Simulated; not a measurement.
# Au3In3Sm3, r2SCAN: a self-consistent calculation at fixed positions

Program: an electronic-structure code (development build), plane waves with its own PAW datasets. The cell is disordered. It was generated, and needn't be a real material.

## Input

Lengths are in Å, energies in eV and positions fractional. Keys for the starting density, mixing and convergence are left out.

```yaml
crystal:
  lattice:
    - [6.552498, 0.591208, -0.177536]
    - [-0.306644, 6.022021, 0.087629]
    - [0.375117, -0.38897, 5.502862]
  atoms:
    - { symbol: Au, position: [0.802371, 0.331654, 0.462099] }
    - { symbol: Au, position: [0.174855, 0.757375, 0.809112] }
    - { symbol: In, position: [0.850575, 0.466483, 0.922533] }
    - { symbol: In, position: [0.791515, 0.751881, 0.527536] }
    - { symbol: In, position: [0.413735, 0.634591, 0.423039] }
    - { symbol: Sm, position: [0.108691, 0.988454, 0.293354] }
    - { symbol: Sm, position: [0.270399, 0.283987, 0.854288] }
    - { symbol: Sm, position: [0.581971, 0.870046, 0.993346] }
    - { symbol: Au, position: [0.51513, 0.063968, 0.473386] }
kpoints:
  mp_grid: { grid: [3, 3, 3], shift: [0.0, 0.5, 0.5] }
magnetization:
  spin_polarized: false
scf:
  occupations: { method: fermi_dirac }
  lower_state_search: standard
hamiltonian:
  pseudopotentials: { kind: paw }
  xc: r2scan
basis:
  ecutwfc: 500
```

## Result

- Free energy: -81086.0441 eV per cell, -9009.5605 eV per atom (its zero depends on the PAW datasets)
- Energy extrapolated to zero smearing: -81085.8123 eV per cell
- Valence electrons: 144
- k-points at the start of the run: 14
- Spin: not polarised

Electrons near each atom are the smooth valence density's integral over a sphere (radii in Å: Au 1.40, In 1.40, Sm 1.40). The spheres may overlap, only waves up to 11 Å⁻¹ are summed, and the values aren't ionic charges.

| Atom | Electrons |
|---|---|
| Au 1 | 18.05 |
| Au 2 | 18.01 |
| In 3 | 11.60 |
| In 4 | 11.86 |
| In 5 | 11.68 |
| Sm 6 | 13.84 |
| Sm 7 | 13.79 |
| Sm 8 | 13.86 |
| Au 9 | 18.19 |

Long-wave Fourier components of the smooth valence density, as its integral over the cell times exp(-iG·r), in electrons:

| h k l | d, Å | Re | Im |
|---|---|---|---|
| 1 0 0 | 6.572 | -6.81 | 1.39 |
| 0 1 0 | 6.015 | 9.37 | 10.5 |
| 0 0 1 | 5.516 | -19.5 | 8.84 |
| 1 1 0 | 4.530 | -6.12 | -13.6 |
| 1 -1 0 | 4.350 | -21.0 | -9.68 |
| 1 0 1 | 4.304 | 19.2 | -12.6 |
| 0 1 -1 | 4.194 | 0.21 | 20.9 |
| 1 0 -1 | 4.151 | -0.86 | -21.4 |
| 0 1 1 | 3.948 | -11.3 | -6.01 |
| 1 1 -1 | 3.536 | 0.04 | 10.4 |
| 1 -1 1 | 3.535 | 11.6 | -1.49 |
| 1 1 1 | 3.466 | -24.3 | -12.4 |
| 1 -1 -1 | 3.308 | 3.11 | 11.9 |
| 2 0 0 | 3.286 | -13.1 | -0.49 |

This state isn't known to be the ground state.
